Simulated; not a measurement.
# Cl4Se4, Hartree-Fock: a self-consistent calculation at fixed positions

Program: an electronic-structure code (development build), plane waves with its own PAW datasets. The cell is a known structure type with other elements put in, at an estimated volume. It was generated, and needn't be a real material.

## Input

Lengths are in Å, energies in eV and positions fractional. Keys for the starting density, mixing and convergence are left out.

```yaml
crystal:
  lattice:
    - [-13.622841, 0.0, 0.0]
    - [0.0, -3.427422, 2.648325]
    - [0.0, 3.427422, 2.648325]
  atoms:
    - { symbol: Cl, position: [0.83814, 0.94333, 0.05667] }
    - { symbol: Cl, position: [0.16186, 0.05667, 0.94333] }
    - { symbol: Cl, position: [0.66186, 0.44333, 0.55667] }
    - { symbol: Cl, position: [0.33814, 0.55667, 0.44333] }
    - { symbol: Se, position: [0.9532, 0.1903, 0.4087] }
    - { symbol: Se, position: [0.0468, 0.4087, 0.1903] }
    - { symbol: Se, position: [0.5468, 0.6903, 0.9087] }
    - { symbol: Se, position: [0.4532, 0.9087, 0.6903] }
kpoints:
  mp_grid: { grid: [1, 3, 3], shift: [0, 0, 0] }
magnetization:
  spin_polarized: false
scf:
  occupations: { method: fermi_dirac }
hamiltonian:
  pseudopotentials: { kind: paw }
  xc: hf
basis:
  ecutwfc: 420
```

## Result

The hybrid ran on the mesh above. Its free energy and density were then corrected to a 2×4×4 mesh, by adding the change that a PBE run showed between the two meshes.

- Free energy: -25976.8208 eV per cell, -3247.1026 eV per atom (its zero depends on the PAW datasets)
- Valence electrons: 92
- k-points at the start of the run: 4
- Spin: not polarised

Electrons near each atom are the smooth valence density's integral over a sphere (radii in Å: Cl 1.28, Se 1.40). The spheres may overlap, only waves up to 11 Å⁻¹ are summed, and the values aren't ionic charges.

| Atom | Electrons |
|---|---|
| Cl 1 | 6.21 |
| Cl 2 | 6.21 |
| Cl 3 | 6.21 |
| Cl 4 | 6.21 |
| Se 5 | 15.40 |
| Se 6 | 15.40 |
| Se 7 | 15.40 |
| Se 8 | 15.40 |

Long-wave Fourier components of the smooth valence density, as the integral over the cell of the density times exp(-iG·r), in electrons:

| h k l | d, Å | Re | Im |
|---|---|---|---|
| 2 0 0 | 6.811 | 37.3 | 0.00 |
| 1 0 1 | 4.006 | -2.06 | -35.1 |
| 1 0 -1 | 4.006 | -2.06 | 35.1 |
| 1 1 0 | 4.006 | -2.06 | -35.1 |
| 1 -1 0 | 4.006 | -2.06 | 35.1 |
| 2 0 1 | 3.570 | 0.16 | -15.6 |
| 2 0 -1 | 3.570 | -0.16 | -15.6 |
| 2 1 0 | 3.570 | -0.16 | 15.6 |
| 2 -1 0 | 3.570 | 0.16 | 15.6 |
| 0 1 -1 | 3.427 | 21.4 | 0.00 |
| 4 0 0 | 3.406 | 8.07 | 0.00 |
| 1 1 -1 | 3.324 | -21.6 | 0.00 |
| 1 -1 1 | 3.324 | 21.6 | 0.00 |
| 3 1 0 | 3.080 | -20.0 | -20.5 |

This state isn't known to be the ground state.
